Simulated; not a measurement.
# Ge6Mn6Sc, r2SCAN: a self-consistent calculation at fixed positions

Program: an electronic-structure code (development build), plane waves with its own PAW datasets. The cell is a slab in vacuum. It was generated, and needn't be a real material.

## Input

Lengths are in Å, energies in eV and positions fractional. Keys for the starting density, mixing and convergence are left out.

```yaml
crystal:
  lattice:
    - [9.605885, 0.0, 0.0]
    - [-1.5503, 4.938891, 0.0]
    - [0.0, 0.0, 20.28455832]
  atoms:
    - { symbol: Ge, position: [0.034078, 0.302754, 0.51181238] }
    - { symbol: Ge, position: [0.771725, 0.082959, 0.46755153] }
    - { symbol: Mn, position: [0.252154, 0.12079, 0.43379404] }
    - { symbol: Mn, position: [0.199992, 0.528104, 0.43083153] }
    - { symbol: Mn, position: [0.082984, 0.751802, 0.54555025] }
    - { symbol: Mn, position: [0.730582, 0.51404, 0.42209456] }
    - { symbol: Mn, position: [0.606108, 0.782724, 0.53340488] }
    - { symbol: Mn, position: [0.591361, 0.312001, 0.54399005] }
    - { symbol: Sc, position: [0.279779, 0.337681, 0.58096204] }
    - { symbol: Ge, position: [0.012675, 0.710275, 0.41903796] }
    - { symbol: Ge, position: [0.804455, 0.700456, 0.53602376] }
    - { symbol: Ge, position: [0.345728, 0.927991, 0.5042609] }
    - { symbol: Ge, position: [0.422242, 0.402586, 0.46549144] }
kpoints:
  mp_grid: { grid: [2, 4, 1], shift: [0.5, 0.5, 0.0] }
magnetization:
  spin_polarized: false
scf:
  occupations: { method: fermi_dirac }
  lower_state_search: "off"
hamiltonian:
  pseudopotentials: { kind: paw }
  xc: r2scan
efield:
  axis: 3
  dipole_correction: true
basis:
  ecutwfc: 500
```

## Result

- Free energy: -51362.0064 eV per cell, -3950.9236 eV per atom (its zero depends on the PAW datasets)
- Energy extrapolated to zero smearing: -51361.6476 eV per cell
- Valence electrons: 185
- k-points at the start of the run: 4
- Spin: not polarised

Electrons near each atom are the smooth valence density's integral over a sphere (radii in Å: Ge 1.40, Mn 1.40, Sc 1.40). The spheres may overlap, only waves up to 11 Å⁻¹ are summed, and the values aren't ionic charges.

| Atom | Electrons |
|---|---|
| Ge 1 | 13.11 |
| Ge 2 | 13.04 |
| Mn 3 | 15.32 |
| Mn 4 | 14.71 |
| Mn 5 | 14.38 |
| Mn 6 | 14.16 |
| Mn 7 | 14.86 |
| Mn 8 | 14.46 |
| Sc 9 | 9.38 |
| Ge 10 | 12.94 |
| Ge 11 | 13.38 |
| Ge 12 | 13.38 |
| Ge 13 | 13.82 |

Long-wave Fourier components of the smooth valence density, as its integral over the cell times exp(-iG·r), in electrons:

| h k l | d, Å | Re | Im |
|---|---|---|---|
| 0 0 1 | 20.285 | -173 | -10.7 |
| 0 0 2 | 10.142 | 141 | 17.5 |
| 1 0 0 | 9.165 | 3.06 | -9.48 |
| 1 0 1 | 8.352 | -5.36 | 1.35 |
| 1 0 -1 | 8.352 | 2.00 | 14.4 |
| 1 0 2 | 6.800 | 5.57 | 7.21 |
| 1 0 -2 | 6.800 | -9.43 | -14.3 |
| 0 0 3 | 6.761 | -96.2 | -17.8 |
| 1 0 3 | 5.441 | -4.94 | -13.4 |
| 1 0 -3 | 5.441 | 17.8 | 9.36 |
| 0 0 4 | 5.071 | 49.7 | 11.2 |
| 1 -1 0 | 5.021 | 11.6 | -23.1 |
| 0 1 0 | 4.939 | -21.7 | 4.99 |
| 1 -1 1 | 4.874 | -15.1 | 22.3 |

This state isn't known to be the ground state.
